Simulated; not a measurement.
# Nb2O8Gd2, a composed functional: a self-consistent calculation at fixed positions

Program: an electronic-structure code (development build), plane waves with its own PAW datasets. The cell is a known structure type with other elements put in, at an estimated volume. It was generated, and needn't be a real material.

## Input

Lengths are in Å, energies in eV and positions fractional. Keys for the starting density, mixing and convergence are left out.

```yaml
crystal:
  lattice:
    - [3.771734, 0.0, 3.873033]
    - [3.574128, -5.573706, 0.0]
    - [3.376522, 0.0, -3.873033]
  atoms:
    - { symbol: Nb, position: [0.10545, 0.7891, 0.85545], spin: 1.0 }
    - { symbol: Nb, position: [0.89455, 0.2109, 0.14455], spin: -1.0 }
    - { symbol: O, position: [0.7884, 0.935, 0.9916] }
    - { symbol: O, position: [0.2766, 0.935, 0.5734] }
    - { symbol: O, position: [0.2116, 0.065, 0.0084] }
    - { symbol: O, position: [0.7234, 0.065, 0.4266] }
    - { symbol: O, position: [0.0534, 0.5824, 0.7117] }
    - { symbol: O, position: [0.3642, 0.5824, 0.2059] }
    - { symbol: O, position: [0.9466, 0.4176, 0.2883] }
    - { symbol: O, position: [0.6358, 0.4176, 0.7941] }
    - { symbol: Gd, position: [0.62886, 0.74228, 0.37886], spin: -7.0 }
    - { symbol: Gd, position: [0.37114, 0.25772, 0.62114], spin: 7.0 }
kpoints:
  mp_grid: { grid: [4, 3, 4], shift: [0.0, 0.5, 0.5] }
magnetization:
  spin_polarized: true
scf:
  occupations: { method: fermi_dirac, width: 0.0385 }
hamiltonian:
  pseudopotentials: { kind: paw }
  xc: { exchange: { slater: 0.38, rpbe: 0.62 }, correlation: lyp }
basis:
  ecutwfc: 420
```

## Result

- Free energy: -31953.0161 eV per cell, -2662.7513 eV per atom (its zero depends on the PAW datasets)
- Energy extrapolated to zero smearing: -31953.0161 eV per cell
- Valence electrons: 110
- k-points at the start of the run: 24
- Spin: collinear
- Total spin moment of the cell: about 0.0 μB

Electrons near each atom are the smooth valence density's integral over a sphere (radii in Å: Nb 1.40, O 0.95, Gd 1.40). The spheres may overlap, only waves up to 11 Å⁻¹ are summed, and the values aren't ionic charges. The spin moments are the program's own, from other spheres that don't overlap.

| Atom | Electrons | Spin moment, μB |
|---|---|---|
| Nb 1 | 12.13 | 0.00 |
| Nb 2 | 12.13 | 0.00 |
| O 3 | 5.74 | 0.00 |
| O 4 | 5.74 | 0.00 |
| O 5 | 5.74 | 0.00 |
| O 6 | 5.74 | 0.00 |
| O 7 | 5.76 | 0.00 |
| O 8 | 5.76 | 0.00 |
| O 9 | 5.76 | 0.00 |
| O 10 | 5.76 | 0.00 |
| Gd 11 | 15.72 | -6.82 |
| Gd 12 | 15.72 | 6.82 |

Long-wave Fourier components of the smooth valence density, as its integral over the cell times exp(-iG·r), in electrons:

| h k l | d, Å | Re | Im |
|---|---|---|---|
| 0 1 0 | 5.574 | 4.61 | 0.00 |
| 1 0 0 | 4.851 | -0.28 | 0.00 |
| 1 1 0 | 4.851 | -0.28 | 0.00 |
| 0 0 1 | 4.654 | -6.90 | 0.00 |
| 0 1 1 | 4.654 | 6.90 | 0.00 |
| 1 1 -1 | 3.181 | 36.1 | 0.00 |
| 1 -1 -1 | 3.181 | -36.1 | 0.00 |
| 1 2 0 | 3.059 | 3.82 | 0.00 |
| 1 -1 0 | 3.059 | 3.82 | 0.00 |
| 0 1 -1 | 3.007 | 0.84 | 0.00 |
| 0 2 1 | 3.007 | -0.84 | 0.00 |
| 1 0 1 | 3.006 | 33.4 | 0.00 |
| 1 2 1 | 3.006 | -33.4 | 0.00 |
| 0 2 0 | 2.787 | -9.74 | 0.00 |

This state isn't known to be the ground state.
